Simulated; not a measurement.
# Ho4Rh4Al4, a composed functional: a self-consistent calculation at fixed positions

Program: an electronic-structure code (development build), plane waves with its own PAW datasets. The cell is a known structure type with other elements put in, then strained and with its atoms displaced. It was generated, and needn't be a real material.

## Input

Lengths are in Å, energies in eV and positions fractional. Keys for the starting density, mixing and convergence are left out.

```yaml
crystal:
  lattice:
    - [6.592328, -0.051344, -0.011572]
    - [-0.031334, 4.119531, 0.020562]
    - [-0.013509, 0.039335, 7.665793]
  atoms:
    - { symbol: Ho, position: [0.049527, 0.222829, 0.665911] }
    - { symbol: Ho, position: [0.440023, 0.721671, 0.193217] }
    - { symbol: Ho, position: [0.517173, 0.228697, 0.818556] }
    - { symbol: Ho, position: [0.97824, 0.722966, 0.29685] }
    - { symbol: Rh, position: [0.282812, 0.230314, 0.3878] }
    - { symbol: Rh, position: [0.223733, 0.706356, 0.908862] }
    - { symbol: Rh, position: [0.766334, 0.268226, 0.130919] }
    - { symbol: Rh, position: [0.754185, 0.735758, 0.64108] }
    - { symbol: Al, position: [0.148767, 0.290062, 0.062421] }
    - { symbol: Al, position: [0.404813, 0.815986, 0.551271] }
    - { symbol: Al, position: [0.618734, 0.218076, 0.439304] }
    - { symbol: Al, position: [0.898766, 0.780268, 0.95802] }
kpoints:
  mp_grid: { grid: [3, 5, 3], shift: [0.5, 0.0, 0.0] }
magnetization:
  spin_polarized: false
scf:
  occupations: { method: fermi_dirac }
  lower_state_search: "off"
hamiltonian:
  pseudopotentials: { kind: paw }
  xc:
    exchange: { pbe: { weight: 1.0, kappa: 0.597, mu: 0.2793 } }
    correlation: pbe
basis:
  ecutwfc: 420
```

## Result

- Free energy: -73447.3912 eV per cell, -6120.6159 eV per atom (its zero depends on the PAW datasets)
- Energy extrapolated to zero smearing: -73446.1077 eV per cell
- Valence electrons: 164
- k-points at the start of the run: 23
- Spin: not polarised

Electrons near each atom are the smooth valence density's integral over a sphere (radii in Å: Ho 1.40, Rh 1.40, Al 1.40). The spheres may overlap, only waves up to 11 Å⁻¹ are summed, and the values aren't ionic charges.

| Atom | Electrons |
|---|---|
| Ho 1 | 19.18 |
| Ho 2 | 19.33 |
| Ho 3 | 19.15 |
| Ho 4 | 19.24 |
| Rh 5 | 16.79 |
| Rh 6 | 16.80 |
| Rh 7 | 16.50 |
| Rh 8 | 16.45 |
| Al 9 | 2.92 |
| Al 10 | 2.75 |
| Al 11 | 2.68 |
| Al 12 | 2.71 |

Long-wave Fourier components of the smooth valence density, as its integral over the cell times exp(-iG·r), in electrons:

| h k l | d, Å | Re | Im |
|---|---|---|---|
| 0 0 1 | 7.665 | 1.52 | -3.82 |
| 1 0 0 | 6.592 | 1.35 | -7.88 |
| 1 0 -1 | 5.006 | -13.5 | -0.09 |
| 1 0 1 | 4.989 | -19.5 | -0.88 |
| 0 1 0 | 4.119 | -4.63 | -0.50 |
| 0 0 2 | 3.833 | -35.6 | -4.51 |
| 0 1 1 | 3.644 | 15.4 | 12.2 |
| 0 1 -1 | 3.613 | -26.6 | -1.20 |
| 1 -1 0 | 3.518 | -1.08 | -5.66 |
| 1 1 0 | 3.469 | -1.12 | 4.87 |
| 1 0 -2 | 3.318 | -32.7 | 2.02 |
| 1 0 2 | 3.308 | 34.7 | -14.6 |
| 2 0 0 | 3.296 | 6.11 | 6.10 |
| 1 -1 -1 | 3.210 | -35.1 | -8.11 |

This state isn't known to be the ground state.
